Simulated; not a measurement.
# SbNCa3As, PBE: a self-consistent calculation at fixed positions

Program: an electronic-structure code (development build), plane waves with its own PAW datasets. The cell is a crystal's, with a point defect. It was generated, and needn't be a real material.

## Input

Lengths are in Å, energies in eV and positions fractional. Keys for the starting density, mixing and convergence are left out.

```yaml
crystal:
  lattice:
    - [5.065859, 0.016241, -0.083162]
    - [0.016241, 5.141661, 0.070602]
    - [-0.083162, 0.070602, 5.020454]
  atoms:
    - { symbol: Sb, position: [0.50534, 0.495317, 0.518841] }
    - { symbol: "N", position: [0.004478, 0.986919, 0.008115] }
    - { symbol: Ca, position: [0.002535, 0.523545, 0.524756] }
    - { symbol: Ca, position: [0.519177, 0.020192, 0.490076] }
    - { symbol: Ca, position: [0.505242, 0.494406, 0.997794] }
    - { symbol: As, position: [0.96496, 0.008132, 0.651133] }
kpoints:
  mp_grid: { grid: [4, 4, 4], shift: [0.0, 0.0, 0.0] }
magnetization:
  spin_polarized: false
scf:
  occupations: { method: fermi_dirac, width: 0.024 }
  lower_state_search: "off"
hamiltonian:
  pseudopotentials: { kind: paw }
  xc: pbe
total_charge: 1
basis:
  ecutwfc: 420
```

## Result

- Free energy: -17178.7424 eV per cell, -2863.1237 eV per atom (its zero depends on the PAW datasets)
- Energy extrapolated to zero smearing: -17178.7374 eV per cell
- Valence electrons: 64
- k-points at the start of the run: 36
- Spin: not polarised

Electrons near each atom are the smooth valence density's integral over a sphere (radii in Å: Sb 1.40, N 1.02, Ca 1.40, As 1.40). The spheres may overlap, only waves up to 11 Å⁻¹ are summed, and the values aren't ionic charges.

| Atom | Electrons |
|---|---|
| Sb 1 | 13.89 |
| N 2 | 4.55 |
| Ca 3 | 8.92 |
| Ca 4 | 8.96 |
| Ca 5 | 8.72 |
| As 6 | 14.60 |

Long-wave Fourier components of the smooth valence density, as its integral over the cell times exp(-iG·r), in electrons:

| h k l | d, Å | Re | Im |
|---|---|---|---|
| 0 1 0 | 5.140 | -2.83 | -0.77 |
| 1 0 0 | 5.064 | -3.01 | 4.16 |
| 0 0 1 | 5.017 | -23.2 | 12.4 |
| 0 1 1 | 3.642 | 1.48 | 6.77 |
| 1 0 -1 | 3.624 | 3.44 | -11.1 |
| 1 1 0 | 3.620 | 19.2 | 4.72 |
| 1 -1 0 | 3.595 | 18.7 | 0.58 |
| 0 1 -1 | 3.541 | 0.79 | -5.44 |
| 1 0 1 | 3.506 | -0.64 | 6.21 |
| 1 -1 -1 | 2.983 | 7.65 | -9.22 |
| 1 1 -1 | 2.941 | 6.68 | -11.4 |
| 1 1 1 | 2.930 | 3.80 | 5.27 |
| 1 -1 1 | 2.864 | 3.43 | 7.02 |
| 0 2 0 | 2.570 | 33.6 | -2.20 |

This state isn't known to be the ground state.
